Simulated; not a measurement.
# Bi4K4F24, PBE: a self-consistent calculation at fixed positions

Program: an electronic-structure code (development build), plane waves with its own PAW datasets. The cell is disordered. It was generated, and needn't be a real material.

## Input

Lengths are in Å, energies in eV and positions fractional. Keys for the starting density, mixing and convergence are left out.

```yaml
crystal:
  lattice:
    - [8.799567, -2.039793, 1.512666]
    - [-0.101702, 8.411438, 0.994456]
    - [0.320688, 0.695069, 7.863871]
  atoms:
    - { symbol: Bi, position: [0.269898, 0.348398, 0.351067] }
    - { symbol: Bi, position: [0.055882, 0.998745, 0.278212] }
    - { symbol: Bi, position: [0.035532, 0.481158, 0.127489] }
    - { symbol: Bi, position: [0.813448, 0.954984, 0.892429] }
    - { symbol: K, position: [0.596488, 0.299454, 0.054437] }
    - { symbol: K, position: [0.62233, 0.447494, 0.511647] }
    - { symbol: K, position: [0.451869, 0.796486, 0.240153] }
    - { symbol: K, position: [0.997506, 0.404562, 0.700453] }
    - { symbol: F, position: [0.619218, 0.09181, 0.67571] }
    - { symbol: F, position: [0.775035, 0.187746, 0.323341] }
    - { symbol: F, position: [0.328742, 0.065308, 0.355438] }
    - { symbol: F, position: [0.965219, 0.230636, 0.406712] }
    - { symbol: F, position: [0.611763, 0.667151, 0.949697] }
    - { symbol: F, position: [0.722339, 0.831661, 0.411808] }
    - { symbol: F, position: [0.952742, 0.728255, 0.817066] }
    - { symbol: F, position: [0.328747, 0.305481, 0.798445] }
    - { symbol: F, position: [0.310881, 0.526052, 0.823926] }
    - { symbol: F, position: [0.154548, 0.785486, 0.872443] }
    - { symbol: F, position: [0.080724, 0.954547, 0.678134] }
    - { symbol: F, position: [0.395635, 0.53947, 0.030258] }
    - { symbol: F, position: [0.730142, 0.66514, 0.13385] }
    - { symbol: F, position: [0.929351, 0.174485, 0.066188] }
    - { symbol: F, position: [0.396237, 0.994178, 0.759287] }
    - { symbol: F, position: [0.190298, 0.856223, 0.50733] }
    - { symbol: F, position: [0.760923, 0.652054, 0.74586] }
    - { symbol: F, position: [0.08847, 0.697045, 0.378873] }
    - { symbol: F, position: [0.15819, 0.79026, 0.118102] }
    - { symbol: F, position: [0.183539, 0.081035, 0.884193] }
    - { symbol: F, position: [0.257245, 0.259934, 0.055642] }
    - { symbol: F, position: [0.274945, 0.692489, 0.638286] }
    - { symbol: F, position: [0.495532, 0.025929, 0.505857] }
    - { symbol: F, position: [0.953992, 0.760642, 0.065003] }
kpoints:
  mp_grid: { grid: [2, 3, 3], shift: [0.5, 0.0, 0.5] }
magnetization:
  spin_polarized: false
scf:
  occupations: { method: fermi_dirac }
  lower_state_search: "off"
hamiltonian:
  pseudopotentials: { kind: paw }
  xc: pbe
basis:
  ecutwfc: 420
```

## Result

- Free energy: -75095.5856 eV per cell, -2346.7370 eV per atom (its zero depends on the PAW datasets)
- Energy extrapolated to zero smearing: -75095.1055 eV per cell
- Valence electrons: 264
- k-points at the start of the run: 9
- Spin: not polarised

Electrons near each atom are the smooth valence density's integral over a sphere (radii in Å: Bi 1.40, K 1.40, F 0.96). The spheres may overlap, only waves up to 11 Å⁻¹ are summed, and the values aren't ionic charges.

| Atom | Electrons |
|---|---|
| Bi 1 | 12.52 |
| Bi 2 | 12.22 |
| Bi 3 | 12.33 |
| Bi 4 | 12.25 |
| K 5 | 7.78 |
| K 6 | 7.78 |
| K 7 | 7.79 |
| K 8 | 7.78 |
| F 9 | 6.49 |
| F 10 | 6.54 |
| F 11 | 6.56 |
| F 12 | 6.59 |
| F 13 | 6.51 |
| F 14 | 6.54 |
| F 15 | 6.49 |
| F 16 | 6.47 |
| F 17 | 6.44 |
| F 18 | 6.43 |
| F 19 | 6.50 |
| F 20 | 6.52 |
| F 21 | 6.55 |
| F 22 | 6.61 |
| F 23 | 6.37 |
| F 24 | 6.49 |
| F 25 | 6.50 |
| F 26 | 6.57 |
| F 27 | 6.56 |
| F 28 | 6.45 |
| F 29 | 6.56 |
| F 30 | 6.43 |
| F 31 | 6.41 |
| F 32 | 6.57 |

Long-wave Fourier components of the smooth valence density, as its integral over the cell times exp(-iG·r), in electrons:

| h k l | d, Å | Re | Im |
|---|---|---|---|
| 1 0 0 | 8.692 | 28.7 | -27.4 |
| 0 1 0 | 8.007 | 14.3 | 14.6 |
| 0 0 1 | 7.514 | 18.3 | -7.45 |
| 1 -1 0 | 6.844 | 16.1 | -9.32 |
| 1 0 1 | 6.499 | 9.82 | -6.66 |
| 0 1 1 | 6.337 | -31.3 | 14.2 |
| 1 1 0 | 5.247 | 2.00 | 13.7 |
| 1 -1 -1 | 5.135 | 15.5 | 6.72 |
| 1 0 -1 | 5.115 | 14.7 | 16.7 |
| 1 1 1 | 5.106 | -13.0 | 8.29 |
| 1 -1 1 | 4.988 | 36.1 | 2.79 |
| 0 1 -1 | 4.896 | -4.52 | 7.94 |
| 2 0 0 | 4.346 | -10.2 | -10.5 |
| 2 -1 0 | 4.321 | -15.0 | 0.72 |

This state isn't known to be the ground state.
